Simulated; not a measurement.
# Mn4O12Li4, PBE +U: a self-consistent calculation at fixed positions

Program: an electronic-structure code (development build), plane waves with its own PAW datasets. The cell is a known structure type with other elements put in, at an estimated volume. It was generated, and needn't be a real material.

## Input

Lengths are in Å, energies in eV and positions fractional. Keys for the starting density, mixing and convergence are left out.

```yaml
crystal:
  lattice:
    - [5.03042121, 8.71294336, 0.0]
    - [-2.5152106, 4.35647168, 0.0]
    - [0.0, -2.90431445, 4.48549638]
  atoms:
    - { symbol: Mn, position: [0.0, 0.0, 0.0] }
    - { symbol: Mn, position: [0.5, 0.0, 0.0] }
    - { symbol: Mn, position: [0.25, 0.5, 0.5] }
    - { symbol: Mn, position: [0.75, 0.5, 0.5] }
    - { symbol: O, position: [0.05865, 0.3455, 0.1965] }
    - { symbol: O, position: [0.55865, 0.3455, 0.1965] }
    - { symbol: O, position: [0.36685, 0.1173, 0.1965] }
    - { symbol: O, position: [0.86685, 0.1173, 0.1965] }
    - { symbol: O, position: [0.17275, 0.7337, 0.1965] }
    - { symbol: O, position: [0.67275, 0.7337, 0.1965] }
    - { symbol: O, position: [0.11685, 0.8455, 0.6965] }
    - { symbol: O, position: [0.61685, 0.8455, 0.6965] }
    - { symbol: O, position: [0.42275, 0.6173, 0.6965] }
    - { symbol: O, position: [0.92275, 0.6173, 0.6965] }
    - { symbol: O, position: [0.30865, 0.2337, 0.6965] }
    - { symbol: O, position: [0.80865, 0.2337, 0.6965] }
    - { symbol: Li, position: [0.1379, 0.2758, 0.8274] }
    - { symbol: Li, position: [0.6379, 0.2758, 0.8274] }
    - { symbol: Li, position: [0.3879, 0.7758, 0.3274] }
    - { symbol: Li, position: [0.8879, 0.7758, 0.3274] }
kpoints:
  mp_grid: { grid: [2, 4, 4], shift: [0.0, 0.0, 0.0] }
magnetization:
  spin_polarized: true
scf:
  occupations: { method: methfessel_paxton, width: 0.0714 }
hamiltonian:
  pseudopotentials: { kind: paw }
  xc: pbe
  hubbard:
    projectors: all-electron-ortho-atomic
    sites: [{ species: Mn, l: d, u_eff: 1.93 }]
basis:
  ecutwfc: 420
```

## Result

- Free energy: -23217.9069 eV per cell, -1160.8953 eV per atom (its zero depends on the PAW datasets)
- Energy extrapolated to zero smearing: -23217.9063 eV per cell
- Valence electrons: 144
- k-points at the start of the run: 20 (the crystal's symmetry wasn't imposed)
- Spin: collinear
- Total spin moment of the cell: about 8.0 μB

Electrons near each atom are the smooth valence density's integral over a sphere (radii in Å: Mn 1.40, O 0.95, Li 1.40). The spheres may overlap, only waves up to 11 Å⁻¹ are summed, and the values aren't ionic charges. The spin moments are the program's own, from other spheres that don't overlap.

| Atom | Electrons | Spin moment, μB |
|---|---|---|
| Mn 1 | 15.81 | 2.22 |
| Mn 2 | 15.81 | 2.22 |
| Mn 3 | 15.81 | 2.22 |
| Mn 4 | 15.81 | 2.22 |
| O 5 | 5.62 | -0.19 |
| O 6 | 5.62 | -0.19 |
| O 7 | 5.62 | -0.19 |
| O 8 | 5.62 | -0.19 |
| O 9 | 5.62 | -0.19 |
| O 10 | 5.62 | -0.19 |
| O 11 | 5.62 | -0.19 |
| O 12 | 5.62 | -0.19 |
| O 13 | 5.62 | -0.19 |
| O 14 | 5.62 | -0.19 |
| O 15 | 5.62 | -0.19 |
| O 16 | 5.62 | -0.19 |
| Li 17 | 3.25 | 0.00 |
| Li 18 | 3.25 | 0.00 |
| Li 19 | 3.25 | 0.00 |
| Li 20 | 3.25 | 0.00 |

Long-wave Fourier components of the smooth valence density, as its integral over the cell times exp(-iG·r), in electrons:

| h k l | d, Å | Re | Im |
|---|---|---|---|
| 2 0 -1 | 3.657 | 46.9 | -4.43 |
| 0 1 -1 | 3.657 | 46.9 | -4.43 |
| 2 1 0 | 3.657 | 46.9 | 4.43 |
| 2 0 1 | 2.663 | 35.9 | -8.27 |
| 0 1 1 | 2.663 | 35.9 | -8.27 |
| 2 1 -2 | 2.663 | 35.9 | 8.27 |
| 2 -1 0 | 2.515 | 21.6 | 0.00 |
| 4 1 -1 | 2.515 | 21.6 | 0.00 |
| 2 2 -1 | 2.515 | 21.6 | 0.00 |
| 0 0 2 | 2.243 | -2.94 | -20.8 |
| 2 -1 1 | 2.194 | 29.3 | 10.3 |
| 2 -1 -1 | 2.194 | -29.3 | 10.3 |
| 4 1 0 | 2.194 | -29.3 | -10.3 |
| 2 2 0 | 2.194 | 29.3 | 10.3 |

This state isn't known to be the ground state.
